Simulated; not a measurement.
# Si8Li4Ca4, r2SCAN: a self-consistent calculation at fixed positions

Program: an electronic-structure code (development build), plane waves with its own PAW datasets. The cell is a slab in vacuum. It was generated, and needn't be a real material.

## Input

Lengths are in Å, energies in eV and positions fractional. Keys for the starting density, mixing and convergence are left out.

```yaml
crystal:
  lattice:
    - [7.845403, 0.0, 0.0]
    - [-0.222022, -10.693759, 0.0]
    - [0.0, 0.0, 19.07067552]
  atoms:
    - { symbol: Si, position: [0.254836, 0.440527, 0.55127948] }
    - { symbol: Si, position: [0.261859, 0.931904, 0.46414079] }
    - { symbol: Si, position: [0.715873, 0.042733, 0.55415304] }
    - { symbol: Si, position: [0.801363, 0.572684, 0.46160884] }
    - { symbol: Li, position: [0.001319, 0.596894, 0.54693063] }
    - { symbol: Li, position: [0.517239, 0.111227, 0.46733084] }
    - { symbol: Li, position: [0.496591, 0.869222, 0.55013575] }
    - { symbol: Li, position: [0.016128, 0.378443, 0.46455441] }
    - { symbol: Si, position: [0.635541, 0.691458, 0.54710059] }
    - { symbol: Si, position: [0.847884, 0.181852, 0.44571048] }
    - { symbol: Si, position: [0.18763, 0.823327, 0.55391944] }
    - { symbol: Si, position: [0.314737, 0.32826, 0.45443917] }
    - { symbol: Ca, position: [0.112913, 0.143302, 0.55030069] }
    - { symbol: Ca, position: [0.355398, 0.650191, 0.45013135] }
    - { symbol: Ca, position: [0.610351, 0.353075, 0.55428952] }
    - { symbol: Ca, position: [0.879139, 0.866045, 0.45124326] }
kpoints:
  mp_grid: { grid: [3, 2, 1], shift: [0.5, 0.5, 0.0] }
magnetization:
  spin_polarized: false
scf:
  occupations: { method: fermi_dirac, width: 0.1208 }
  lower_state_search: "off"
hamiltonian:
  pseudopotentials: { kind: paw }
  xc: r2scan
efield:
  axis: 3
  dipole_correction: true
  amplitude: -0.147
basis:
  ecutwfc: 500
```

## Result

- Free energy: -13213.9300 eV per cell, -825.8706 eV per atom (its zero depends on the PAW datasets)
- Energy extrapolated to zero smearing: -13213.6920 eV per cell
- Valence electrons: 84
- k-points at the start of the run: 3
- Spin: not polarised

Electrons near each atom are the smooth valence density's integral over a sphere (radii in Å: Si 1.40, Li 1.40, Ca 1.40). The spheres may overlap, only waves up to 11 Å⁻¹ are summed, and the values aren't ionic charges.

| Atom | Electrons |
|---|---|
| Si 1 | 3.25 |
| Si 2 | 3.34 |
| Si 3 | 2.99 |
| Si 4 | 3.07 |
| Li 5 | 2.77 |
| Li 6 | 2.73 |
| Li 7 | 3.08 |
| Li 8 | 2.89 |
| Si 9 | 3.07 |
| Si 10 | 2.95 |
| Si 11 | 3.28 |
| Si 12 | 3.19 |
| Ca 13 | 8.36 |
| Ca 14 | 8.36 |
| Ca 15 | 8.33 |
| Ca 16 | 8.34 |

Long-wave Fourier components of the smooth valence density, as its integral over the cell times exp(-iG·r), in electrons:

| h k l | d, Å | Re | Im |
|---|---|---|---|
| 0 0 1 | 19.071 | -78.3 | 1.72 |
| 0 1 0 | 10.694 | 0.98 | 0.57 |
| 0 0 2 | 9.535 | 63.0 | -2.77 |
| 0 1 1 | 9.327 | 3.18 | -0.67 |
| 0 1 -1 | 9.327 | -4.96 | -0.56 |
| 1 0 0 | 7.844 | 0.56 | -2.19 |
| 1 0 1 | 7.254 | -0.61 | 0.59 |
| 1 0 -1 | 7.254 | -0.55 | 3.60 |
| 0 1 2 | 7.117 | -7.03 | 0.83 |
| 0 1 -2 | 7.117 | 8.40 | 0.58 |
| 1 -1 0 | 6.388 | 7.15 | 3.06 |
| 0 0 3 | 6.357 | -42.4 | 2.84 |
| 1 1 0 | 6.263 | 8.95 | 1.34 |
| 1 0 2 | 6.058 | 0.72 | 0.76 |

This state isn't known to be the ground state.
